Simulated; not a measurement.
# Se4Na4K4, PBE: a self-consistent calculation at fixed positions

Program: an electronic-structure code (development build), plane waves with its own PAW datasets. The cell matches entry 7222980 of the Crystallography Open Database, at 1.007 times its volume per atom.

## Input

Lengths are in Å, energies in eV and positions fractional. Keys for the starting density, mixing and convergence are left out.

```yaml
crystal:
  lattice:
    - [8.081811, 0.0, 0.0]
    - [0.0, 4.828238, 0.0]
    - [0.0, 0.0, 8.671183]
  atoms:
    - { symbol: Se, position: [0.2214, 0.25, 0.3956] }
    - { symbol: Se, position: [0.2786, 0.75, 0.8956] }
    - { symbol: Se, position: [0.7214, 0.25, 0.1044] }
    - { symbol: Se, position: [0.7786, 0.75, 0.6044] }
    - { symbol: Na, position: [0.353, 0.25, 0.0757] }
    - { symbol: Na, position: [0.147, 0.75, 0.5757] }
    - { symbol: Na, position: [0.853, 0.25, 0.4243] }
    - { symbol: Na, position: [0.647, 0.75, 0.9243] }
    - { symbol: K, position: [0.4867, 0.25, 0.6847] }
    - { symbol: K, position: [0.0133, 0.75, 0.1847] }
    - { symbol: K, position: [0.9867, 0.25, 0.8153] }
    - { symbol: K, position: [0.5133, 0.75, 0.3153] }
kpoints:
  mp_grid: { grid: [3, 4, 2], shift: [0.5, 0.0, 0.5] }
magnetization:
  spin_polarized: false
scf:
  occupations: { method: fermi_dirac }
  lower_state_search: "off"
hamiltonian:
  pseudopotentials: { kind: paw }
  xc: pbe
basis:
  ecutwfc: 420
```

## Result

- Free energy: -33986.4081 eV per cell, -2832.2007 eV per atom (its zero depends on the PAW datasets)
- Energy extrapolated to zero smearing: -33986.4081 eV per cell
- Valence electrons: 136
- k-points at the start of the run: 6
- Spin: not polarised

Electrons near each atom are the smooth valence density's integral over a sphere (radii in Å: Se 1.40, Na 1.40, K 1.40). The spheres may overlap, only waves up to 11 Å⁻¹ are summed, and the values aren't ionic charges.

| Atom | Electrons |
|---|---|
| Se 1 | 15.02 |
| Se 2 | 15.02 |
| Se 3 | 15.02 |
| Se 4 | 15.02 |
| Na 5 | 8.28 |
| Na 6 | 8.28 |
| Na 7 | 8.28 |
| Na 8 | 8.28 |
| K 9 | 7.83 |
| K 10 | 7.83 |
| K 11 | 7.83 |
| K 12 | 7.83 |

Long-wave Fourier components of the smooth valence density, as the integral over the cell of the density times exp(-iG·r), in electrons:

| h k l | d, Å | Re | Im |
|---|---|---|---|
| 1 0 1 | 5.912 | -13.8 | 0.00 |
| 1 0 -1 | 5.912 | -13.8 | 0.00 |
| 0 0 2 | 4.336 | 13.3 | 0.00 |
| 0 1 1 | 4.218 | -22.3 | 0.00 |
| 0 1 -1 | 4.218 | 22.3 | 0.00 |
| 2 0 0 | 4.041 | -31.8 | 0.00 |
| 1 0 2 | 3.821 | 27.7 | 0.00 |
| 1 0 -2 | 3.821 | -27.7 | 0.00 |
| 1 1 1 | 3.740 | 19.3 | 0.00 |
| 1 1 -1 | 3.740 | 19.3 | 0.00 |
| 1 -1 1 | 3.740 | -19.3 | 0.00 |
| 1 -1 -1 | 3.740 | -19.3 | 0.00 |
| 2 0 1 | 3.663 | -1.62 | 0.00 |
| 2 0 -1 | 3.663 | 1.62 | 0.00 |

This state isn't known to be the ground state.
